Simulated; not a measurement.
# Pt3BPr, PBE: a self-consistent calculation at fixed positions

Program: an electronic-structure code (development build), plane waves with its own PAW datasets. The cell is a slab in vacuum. It was generated, and needn't be a real material.

## Input

Lengths are in Å, energies in eV and positions fractional. Keys for the starting density, mixing and convergence are left out.

```yaml
crystal:
  lattice:
    - [6.280898, 0.0, 0.0]
    - [0.056227, -4.015382, 0.0]
    - [0.0, 0.0, 15.876915]
  atoms:
    - { symbol: Pt, position: [0.439476, 0.525724, 0.011783] }
    - { symbol: Pt, position: [0.250576, 0.013522, 0.145184] }
    - { symbol: B, position: [0.332726, 0.431512, 0.168514] }
    - { symbol: Pr, position: [0.729171, 0.98381, 0.132884] }
    - { symbol: Pt, position: [0.006985, 0.508806, 0.050213] }
kpoints:
  mp_grid: { grid: [3, 5, 1], shift: [0.5, 0.0, 0.0] }
magnetization:
  spin_polarized: false
scf:
  occupations: { method: fermi_dirac }
  lower_state_search: "off"
hamiltonian:
  pseudopotentials: { kind: paw }
  xc: pbe
basis:
  ecutwfc: 420
```

## Result

- Free energy: -44656.0986 eV per cell, -8931.2197 eV per atom (its zero depends on the PAW datasets)
- Energy extrapolated to zero smearing: -44655.8189 eV per cell
- Valence electrons: 70
- k-points at the start of the run: 8
- Spin: not polarised

Electrons near each atom are the smooth valence density's integral over a sphere (radii in Å: Pt 1.40, B 1.15, Pr 1.40). The spheres may overlap, only waves up to 11 Å⁻¹ are summed, and the values aren't ionic charges.

| Atom | Electrons |
|---|---|
| Pt 1 | 16.65 |
| Pt 2 | 17.15 |
| B 3 | 2.96 |
| Pr 4 | 10.35 |
| Pt 5 | 16.76 |

Long-wave Fourier components of the smooth valence density, as its integral over the cell times exp(-iG·r), in electrons:

| h k l | d, Å | Re | Im |
|---|---|---|---|
| 0 0 1 | 15.877 | 55.1 | -32.5 |
| 0 0 2 | 7.939 | 23.4 | -41.8 |
| 1 0 0 | 6.280 | -1.55 | -14.6 |
| 1 0 1 | 5.840 | -8.86 | -12.0 |
| 1 0 -1 | 5.840 | 6.56 | -8.60 |
| 0 0 3 | 5.292 | -0.17 | -27.3 |
| 1 0 2 | 4.925 | -9.10 | -6.33 |
| 1 0 -2 | 4.925 | 7.14 | 2.65 |
| 1 0 3 | 4.047 | -4.55 | -4.98 |
| 1 0 -3 | 4.047 | -0.67 | 10.1 |
| 0 1 0 | 4.015 | -7.26 | 1.71 |
| 0 0 4 | 3.969 | -3.37 | -7.18 |
| 0 1 1 | 3.893 | -13.8 | -7.12 |
| 0 1 -1 | 3.893 | -12.5 | 11.6 |

This state isn't known to be the ground state.
